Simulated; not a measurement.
# O7Li2Ta2LaNb, r2SCAN: a self-consistent calculation at fixed positions

Program: an electronic-structure code (development build), plane waves with its own PAW datasets. The cell is a crystal's, with a point defect. It was generated, and needn't be a real material.

## Input

Lengths are in Å, energies in eV and positions fractional. Keys for the starting density, mixing and convergence are left out.

```yaml
crystal:
  lattice:
    - [-0.021873, 4.141048, -0.005265]
    - [4.125158, -0.021873, -0.0029]
    - [2.058695, 2.072389, -10.021629]
  atoms:
    - { symbol: O, position: [0.275312, 0.284024, 0.422945] }
    - { symbol: O, position: [0.712409, 0.711258, 0.580632] }
    - { symbol: O, position: [0.501582, 0.498295, 0.000734] }
    - { symbol: Li, position: [0.751419, 0.24759, 0.497654] }
    - { symbol: Li, position: [0.2586, 0.753938, 0.498995] }
    - { symbol: O, position: [0.583132, 0.099464, 0.806273] }
    - { symbol: O, position: [0.099234, 0.590894, 0.809746] }
    - { symbol: O, position: [0.396367, 0.911831, 0.196325] }
    - { symbol: O, position: [0.907185, 0.399723, 0.192854] }
    - { symbol: Ta, position: [0.38118, 0.38384, 0.229296] }
    - { symbol: Ta, position: [0.612372, 0.611367, 0.773584] }
    - { symbol: La, position: [0.995944, 0.007309, 0.999484] }
    - { symbol: Nb, position: [0.033792, 0.835865, 0.315326] }
kpoints:
  mp_grid: { grid: [5, 5, 2], shift: [0.0, 0.0, 0.0] }
magnetization:
  spin_polarized: false
scf:
  occupations: { method: gaussian, width: 0.286 }
  lower_state_search: "off"
hamiltonian:
  pseudopotentials: { kind: paw }
  xc: r2scan
total_charge: -1
basis:
  ecutwfc: 500
```

## Result

- Free energy: -35103.5071 eV per cell, -2700.2698 eV per atom (its zero depends on the PAW datasets)
- Energy extrapolated to zero smearing: -35103.3661 eV per cell
- Valence electrons: 99
- k-points at the start of the run: 26
- Spin: not polarised

Electrons near each atom are the smooth valence density's integral over a sphere (radii in Å: O 0.95, Li 1.40, Ta 1.40, La 1.40, Nb 1.40). The spheres may overlap, only waves up to 11 Å⁻¹ are summed, and the values aren't ionic charges.

| Atom | Electrons |
|---|---|
| O 1 | 5.73 |
| O 2 | 5.73 |
| O 3 | 5.68 |
| Li 4 | 2.89 |
| Li 5 | 3.18 |
| O 6 | 5.74 |
| O 7 | 5.74 |
| O 8 | 6.03 |
| O 9 | 5.76 |
| Ta 10 | 11.96 |
| Ta 11 | 11.48 |
| La 12 | 8.14 |
| Nb 13 | 12.44 |

Long-wave Fourier components of the smooth valence density, as its integral over the cell times exp(-iG·r), in electrons:

| h k l | d, Å | Re | Im |
|---|---|---|---|
| 0 0 1 | 10.018 | 6.47 | -11.2 |
| 0 0 2 | 5.009 | -18.8 | 8.11 |
| 1 0 1 | 4.057 | -20.3 | -7.87 |
| 1 0 0 | 4.053 | -5.49 | -2.92 |
| 0 1 1 | 4.041 | -9.99 | -8.11 |
| 0 1 0 | 4.039 | -9.79 | 6.47 |
| 1 0 2 | 3.523 | 11.7 | 7.63 |
| 1 0 -1 | 3.515 | 13.5 | 8.81 |
| 0 1 2 | 3.512 | 6.99 | -1.69 |
| 0 1 -1 | 3.507 | 6.77 | 1.11 |
| 0 0 3 | 3.339 | -10.6 | 2.97 |
| 1 -1 0 | 2.938 | 10.7 | -6.23 |
| 1 1 1 | 2.907 | 10.9 | -5.59 |
| 1 0 3 | 2.883 | 8.88 | 1.65 |

This state isn't known to be the ground state.
